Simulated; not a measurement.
# W2As2O7, PBE: a self-consistent calculation at fixed positions

Program: an electronic-structure code (development build), plane waves with its own PAW datasets. The cell is a known structure type with other elements put in, then strained and with its atoms displaced. It was generated, and needn't be a real material.

## Input

Lengths are in Å, energies in eV and positions fractional. Keys for the starting density, mixing and convergence are left out.

```yaml
crystal:
  lattice:
    - [3.713406, 4.306343, -0.027941]
    - [3.55261, -4.16845, 0.101116]
    - [1.67345, 0.103857, -4.678889]
  atoms:
    - { symbol: W, position: [0.29737, 0.685177, 0.502999] }
    - { symbol: W, position: [0.659114, 0.330106, 0.508623] }
    - { symbol: As, position: [0.229384, 0.187537, 0.096906] }
    - { symbol: As, position: [0.819642, 0.809629, 0.916423] }
    - { symbol: O, position: [0.985615, 0.000654, 0.997114] }
    - { symbol: O, position: [0.364675, 0.360677, 0.782472] }
    - { symbol: O, position: [0.596619, 0.60346, 0.247295] }
    - { symbol: O, position: [0.382413, 0.046594, 0.301166] }
    - { symbol: O, position: [0.9394, 0.5877, 0.690426] }
    - { symbol: O, position: [0.634386, 0.927338, 0.688063] }
    - { symbol: O, position: [0.088052, 0.385506, 0.272301] }
kpoints:
  mp_grid: { grid: [4, 4, 4], shift: [0.5, 0.5, 0.5] }
magnetization:
  spin_polarized: false
scf:
  occupations: { method: gaussian, width: 0.0849 }
  lower_state_search: "off"
hamiltonian:
  pseudopotentials: { kind: paw }
  xc: pbe
basis:
  ecutwfc: 420
```

## Result

- Free energy: -34439.3101 eV per cell, -3130.8464 eV per atom (its zero depends on the PAW datasets)
- Energy extrapolated to zero smearing: -34439.2904 eV per cell
- Valence electrons: 100
- k-points at the start of the run: 32
- Spin: not polarised

Electrons near each atom are the smooth valence density's integral over a sphere (radii in Å: W 1.40, As 1.40, O 0.95). The spheres may overlap, only waves up to 11 Å⁻¹ are summed, and the values aren't ionic charges.

| Atom | Electrons |
|---|---|
| W 1 | 12.60 |
| W 2 | 12.55 |
| As 3 | 16.95 |
| As 4 | 16.51 |
| O 5 | 6.17 |
| O 6 | 6.01 |
| O 7 | 5.85 |
| O 8 | 5.87 |
| O 9 | 5.70 |
| O 10 | 5.66 |
| O 11 | 5.75 |

Long-wave Fourier components of the smooth valence density, as its integral over the cell times exp(-iG·r), in electrons:

| h k l | d, Å | Re | Im |
|---|---|---|---|
| 1 0 0 | 5.400 | -2.77 | -3.27 |
| 0 1 0 | 5.267 | -1.22 | -0.19 |
| 0 0 1 | 4.694 | 0.00 | -0.53 |
| 1 -1 0 | 4.234 | 17.7 | -4.02 |
| 1 0 1 | 4.157 | 1.25 | 2.55 |
| 0 1 1 | 3.993 | 5.11 | -1.84 |
| 1 1 0 | 3.432 | -12.6 | 4.25 |
| 1 1 1 | 3.338 | -40.8 | 2.18 |
| 1 -1 1 | 3.193 | 33.7 | -1.09 |
| 0 1 -1 | 3.160 | 28.0 | -0.92 |
| 1 0 -1 | 3.139 | 29.8 | -2.72 |
| 1 -1 -1 | 3.096 | 34.3 | 0.64 |
| 2 0 0 | 2.700 | -13.2 | 2.56 |
| 2 0 1 | 2.683 | -12.8 | 7.86 |

This state isn't known to be the ground state.
